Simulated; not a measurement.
# O8I4Bi4Ba4, PBEsol: a self-consistent calculation at fixed positions

Program: an electronic-structure code (development build), plane waves with its own PAW datasets. The cell is a slab in vacuum. It was generated, and needn't be a real material.

## Input

Lengths are in Å, energies in eV and positions fractional. Keys for the starting density, mixing and convergence are left out.

```yaml
crystal:
  lattice:
    - [5.84761, 0.0, 0.0]
    - [0.038749, 6.217884, 0.0]
    - [0.0, 0.0, 30.0458071]
  atoms:
    - { symbol: O, position: [0.97707, 0.845662, 0.46415232] }
    - { symbol: O, position: [0.001962, 0.35943, 0.71068166] }
    - { symbol: O, position: [0.500914, 0.340994, 0.48849423] }
    - { symbol: O, position: [0.475861, 0.861649, 0.71709863] }
    - { symbol: O, position: [0.054659, 0.325939, 0.48031741] }
    - { symbol: O, position: [0.005526, 0.87543, 0.71384257] }
    - { symbol: O, position: [0.502132, 0.825167, 0.48243254] }
    - { symbol: O, position: [0.517018, 0.356626, 0.71531609] }
    - { symbol: I, position: [0.762788, 0.033847, 0.3663072] }
    - { symbol: I, position: [0.792939, 0.585083, 0.60278988] }
    - { symbol: I, position: [0.214736, 0.574838, 0.36343524] }
    - { symbol: I, position: [0.272553, 0.097694, 0.5941827] }
    - { symbol: Bi, position: [0.719034, 0.569464, 0.44268675] }
    - { symbol: Bi, position: [0.749113, 0.127479, 0.68427874] }
    - { symbol: Bi, position: [0.269847, 0.037769, 0.28290137] }
    - { symbol: Bi, position: [0.181758, 0.5853, 0.50400286] }
    - { symbol: Ba, position: [0.814269, 0.538653, 0.29015811] }
    - { symbol: Ba, position: [0.772107, 0.064033, 0.53101334] }
    - { symbol: Ba, position: [0.214969, 0.077573, 0.44129965] }
    - { symbol: Ba, position: [0.280664, 0.620402, 0.66664275] }
kpoints:
  mp_grid: { grid: [3, 3, 1], shift: [0.5, 0.0, 0.0] }
magnetization:
  spin_polarized: false
scf:
  occupations: { method: fermi_dirac }
  lower_state_search: "off"
hamiltonian:
  pseudopotentials: { kind: paw }
  xc: pbesol
efield:
  axis: 3
  dipole_correction: true
basis:
  ecutwfc: 420
```

## Result

- Free energy: -106630.8964 eV per cell, -5331.5448 eV per atom (its zero depends on the PAW datasets)
- Energy extrapolated to zero smearing: -106630.5671 eV per cell
- Valence electrons: 216
- k-points at the start of the run: 5
- Spin: not polarised

Electrons near each atom are the smooth valence density's integral over a sphere (radii in Å: O 0.95, I 1.40, Bi 1.40, Ba 1.40). The spheres may overlap, only waves up to 11 Å⁻¹ are summed, and the values aren't ionic charges.

| Atom | Electrons |
|---|---|
| O 1 | 5.65 |
| O 2 | 5.32 |
| O 3 | 5.51 |
| O 4 | 5.28 |
| O 5 | 5.78 |
| O 6 | 5.27 |
| O 7 | 5.52 |
| O 8 | 5.35 |
| I 9 | 15.06 |
| I 10 | 15.11 |
| I 11 | 15.10 |
| I 12 | 15.11 |
| Bi 13 | 12.56 |
| Bi 14 | 12.63 |
| Bi 15 | 12.69 |
| Bi 16 | 12.92 |
| Ba 17 | 7.28 |
| Ba 18 | 7.37 |
| Ba 19 | 7.72 |
| Ba 20 | 7.41 |

Long-wave Fourier components of the smooth valence density, as the integral over the cell of the density times exp(-iG·r), in electrons:

| h k l | d, Å | Re | Im |
|---|---|---|---|
| 0 0 1 | 30.046 | -143 | 6.01 |
| 0 0 2 | 15.023 | 13.0 | 0.85 |
| 0 0 3 | 10.015 | 33.2 | -15.7 |
| 0 0 4 | 7.511 | 9.37 | 20.0 |
| 0 1 0 | 6.218 | 1.48 | 2.18 |
| 0 1 1 | 6.089 | 13.3 | -5.94 |
| 0 1 -1 | 6.089 | -1.69 | -3.54 |
| 0 0 5 | 6.009 | -38.6 | -8.16 |
| 1 0 0 | 5.848 | 10.9 | -1.69 |
| 0 1 2 | 5.745 | -24.8 | 5.85 |
| 0 1 -2 | 5.745 | -6.08 | 9.51 |
| 1 0 1 | 5.740 | -19.0 | -4.15 |
| 1 0 -1 | 5.740 | 1.33 | 5.32 |
| 1 0 2 | 5.449 | 6.98 | 3.12 |

This state isn't known to be the ground state.
